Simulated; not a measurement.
# Pt4Bi4, r2SCAN: a self-consistent calculation at fixed positions

Program: an electronic-structure code (development build), plane waves with its own PAW datasets. The cell is a known structure type with other elements put in, then strained and with its atoms displaced. It was generated, and needn't be a real material.

## Input

Lengths are in Å, energies in eV and positions fractional. Keys for the starting density, mixing and convergence are left out.

```yaml
crystal:
  lattice:
    - [5.722344, 0.036701, -0.079223]
    - [0.036701, 5.937064, -0.018533]
    - [-0.079223, -0.018533, 5.762529]
  atoms:
    - { symbol: Pt, position: [0.141331, 0.155485, 0.146416] }
    - { symbol: Pt, position: [0.352377, 0.85124, 0.655408] }
    - { symbol: Pt, position: [0.641468, 0.344874, 0.847744] }
    - { symbol: Pt, position: [0.841886, 0.657234, 0.363223] }
    - { symbol: Bi, position: [0.841786, 0.841005, 0.845753] }
    - { symbol: Bi, position: [0.635871, 0.13657, 0.354829] }
    - { symbol: Bi, position: [0.352905, 0.64679, 0.152327] }
    - { symbol: Bi, position: [0.15059, 0.342549, 0.666859] }
kpoints:
  mp_grid: { grid: [3, 3, 3], shift: [0.5, 0.5, 0.0] }
magnetization:
  spin_polarized: false
scf:
  occupations: { method: methfessel_paxton, width: 0.0456 }
  lower_state_search: "off"
hamiltonian:
  pseudopotentials: { kind: paw }
  xc: r2scan
basis:
  ecutwfc: 500
```

## Result

- Free energy: -99789.7418 eV per cell, -12473.7177 eV per atom (its zero depends on the PAW datasets)
- Energy extrapolated to zero smearing: -99789.7420 eV per cell
- Valence electrons: 132
- k-points at the start of the run: 14
- Spin: not polarised

Electrons near each atom are the smooth valence density's integral over a sphere (radii in Å: Pt 1.40, Bi 1.40). The spheres may overlap, only waves up to 11 Å⁻¹ are summed, and the values aren't ionic charges.

| Atom | Electrons |
|---|---|
| Pt 1 | 16.78 |
| Pt 2 | 16.79 |
| Pt 3 | 16.79 |
| Pt 4 | 16.78 |
| Bi 5 | 12.71 |
| Bi 6 | 12.70 |
| Bi 7 | 12.70 |
| Bi 8 | 12.71 |

Long-wave Fourier components of the smooth valence density, as its integral over the cell times exp(-iG·r), in electrons:

| h k l | d, Å | Re | Im |
|---|---|---|---|
| 0 1 0 | 5.937 | 1.18 | 0.30 |
| 0 0 1 | 5.761 | -0.10 | 2.45 |
| 1 0 0 | 5.720 | -2.42 | 0.38 |
| 0 1 -1 | 4.147 | -1.79 | -7.89 |
| 1 1 0 | 4.145 | -2.87 | -5.99 |
| 0 1 1 | 4.122 | -0.50 | -8.85 |
| 1 0 -1 | 4.116 | 0.55 | 4.04 |
| 1 -1 0 | 4.094 | 2.34 | -4.94 |
| 1 0 1 | 4.004 | 0.88 | -8.23 |
| 1 1 -1 | 3.404 | 17.4 | -6.28 |
| 1 -1 -1 | 3.362 | 14.6 | 9.01 |
| 1 1 1 | 3.327 | 17.3 | 5.30 |
| 1 -1 1 | 3.313 | 17.7 | -5.15 |
| 0 2 0 | 2.968 | -25.0 | -0.53 |

This state isn't known to be the ground state.
